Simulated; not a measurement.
# Pb2Pd2O4, PBEsol: a self-consistent calculation at fixed positions

Program: an electronic-structure code (development build), plane waves with its own PAW datasets. The cell matches entry 2002191 of the Crystallography Open Database, at 1.047 times its volume per atom.

## Input

Lengths are in Å, energies in eV and positions fractional. Keys for the starting density, mixing and convergence are left out.

```yaml
crystal:
  lattice:
    - [0.0, 0.0, 4.732202]
    - [4.803287, -2.773822, 2.366101]
    - [4.803287, 2.773822, -2.366101]
  atoms:
    - { symbol: Pb, position: [0.0247, 0.75, 0.25] }
    - { symbol: Pb, position: [0.9753, 0.25, 0.75] }
    - { symbol: Pd, position: [0.5, 0.0, 0.5] }
    - { symbol: Pd, position: [0.5, 0.5, 0.0] }
    - { symbol: O, position: [0.0, 0.354, 0.354] }
    - { symbol: O, position: [0.5, 0.146, 0.146] }
    - { symbol: O, position: [0.0, 0.646, 0.646] }
    - { symbol: O, position: [0.5, 0.854, 0.854] }
kpoints:
  mp_grid: { grid: [5, 4, 4], shift: [0.0, 0.0, 0.0] }
magnetization:
  spin_polarized: false
scf:
  occupations: { method: fermi_dirac }
  lower_state_search: "off"
hamiltonian:
  pseudopotentials: { kind: paw }
  xc: pbesol
basis:
  ecutwfc: 420
```

## Result

- Free energy: -39562.8528 eV per cell, -4945.3566 eV per atom (its zero depends on the PAW datasets)
- Energy extrapolated to zero smearing: -39562.8409 eV per cell
- Valence electrons: 88
- k-points at the start of the run: 27
- Spin: not polarised

Electrons near each atom are the smooth valence density's integral over a sphere (radii in Å: Pb 1.40, Pd 1.40, O 0.95). The spheres may overlap, only waves up to 11 Å⁻¹ are summed, and the values aren't ionic charges.

| Atom | Electrons |
|---|---|
| Pb 1 | 11.95 |
| Pb 2 | 11.95 |
| Pd 3 | 17.37 |
| Pd 4 | 17.37 |
| O 5 | 5.58 |
| O 6 | 5.58 |
| O 7 | 5.58 |
| O 8 | 5.58 |

Long-wave Fourier components of the smooth valence density, as the integral over the cell of the density times exp(-iG·r), in electrons:

| h k l | d, Å | Re | Im |
|---|---|---|---|
| 0 1 1 | 4.803 | -14.4 | 0.00 |
| 1 0 -1 | 4.245 | -9.44 | 0.00 |
| 1 1 0 | 4.245 | -9.44 | 0.00 |
| 1 0 0 | 3.600 | -8.80 | 0.00 |
| 1 1 -1 | 3.600 | 8.80 | 0.00 |
| 1 0 -2 | 2.881 | -36.5 | 0.00 |
| 1 1 1 | 2.881 | 36.5 | 0.00 |
| 1 2 0 | 2.881 | -36.5 | 0.00 |
| 1 -1 -1 | 2.881 | 36.5 | 0.00 |
| 0 1 -1 | 2.774 | -18.8 | 0.00 |
| 1 2 1 | 2.652 | 16.8 | 0.00 |
| 1 -1 -2 | 2.652 | 16.8 | 0.00 |
| 0 0 2 | 2.402 | 3.57 | 0.00 |
| 0 2 0 | 2.402 | 3.57 | 0.00 |

This state isn't known to be the ground state.
